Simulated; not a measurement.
# Se4Mo2, PBE: a self-consistent calculation at fixed positions

Program: an electronic-structure code (development build), plane waves with its own PAW datasets. The cell is a slab in vacuum. It was generated, and needn't be a real material.

## Input

Lengths are in Å, energies in eV and positions fractional. Keys for the starting density, mixing and convergence are left out.

```yaml
crystal:
  lattice:
    - [3.355993, 0.0, 0.0]
    - [1.743422, 6.941213, 0.0]
    - [0.0, 0.0, 22.49402315]
  atoms:
    - { symbol: Se, position: [0.932615, 0.217509, 0.45966418] }
    - { symbol: Se, position: [0.419915, 0.136015, 0.59171021] }
    - { symbol: Mo, position: [0.499754, 0.99997, 0.40828979] }
    - { symbol: Mo, position: [0.069693, 0.894952, 0.52839024] }
    - { symbol: Se, position: [0.161126, 0.716476, 0.43480417] }
    - { symbol: Se, position: [0.70995, 0.655232, 0.56882021] }
kpoints:
  mp_grid: { grid: [6, 3, 1], shift: [0.0, 0.0, 0.0] }
magnetization:
  spin_polarized: false
scf:
  occupations: { method: fermi_dirac }
hamiltonian:
  pseudopotentials: { kind: paw }
  xc: pbe
basis:
  ecutwfc: 420
efield:
  axis: 3
  dipole_correction: true
```

## Result

- Free energy: -31787.8419 eV per cell, -5297.9736 eV per atom (its zero depends on the PAW datasets)
- Energy extrapolated to zero smearing: -31787.7551 eV per cell
- Valence electrons: 92
- k-points at the start of the run: 10
- Spin: not polarised

Electrons near each atom are the smooth valence density's integral over a sphere (radii in Å: Se 1.40, Mo 1.40). The spheres may overlap, only waves up to 11 Å⁻¹ are summed, and the values aren't ionic charges.

| Atom | Electrons |
|---|---|
| Se 1 | 15.03 |
| Se 2 | 14.75 |
| Mo 3 | 12.48 |
| Mo 4 | 12.53 |
| Se 5 | 15.07 |
| Se 6 | 14.93 |

Long-wave Fourier components of the smooth valence density, as its integral over the cell times exp(-iG·r), in electrons:

| h k l | d, Å | Re | Im |
|---|---|---|---|
| 0 0 1 | 22.494 | -82.8 | -0.03 |
| 0 0 2 | 11.247 | 58.3 | 0.37 |
| 0 0 3 | 7.498 | -26.3 | -1.27 |
| 0 1 0 | 6.941 | 23.3 | 8.61 |
| 0 1 1 | 6.633 | -18.6 | -10.9 |
| 0 1 -1 | 6.633 | -22.0 | -5.74 |
| 0 1 2 | 5.907 | 10.8 | 11.5 |
| 0 1 -2 | 5.907 | 14.4 | 3.14 |
| 0 0 4 | 5.623 | -4.13 | 2.79 |
| 0 1 3 | 5.094 | -4.15 | -9.52 |
| 0 1 -3 | 5.094 | -2.65 | -1.01 |
| 0 0 5 | 4.499 | 25.8 | -4.66 |
| 0 1 4 | 4.370 | 1.80 | 4.87 |
| 0 1 -4 | 4.370 | -9.28 | -0.91 |

This state isn't known to be the ground state.
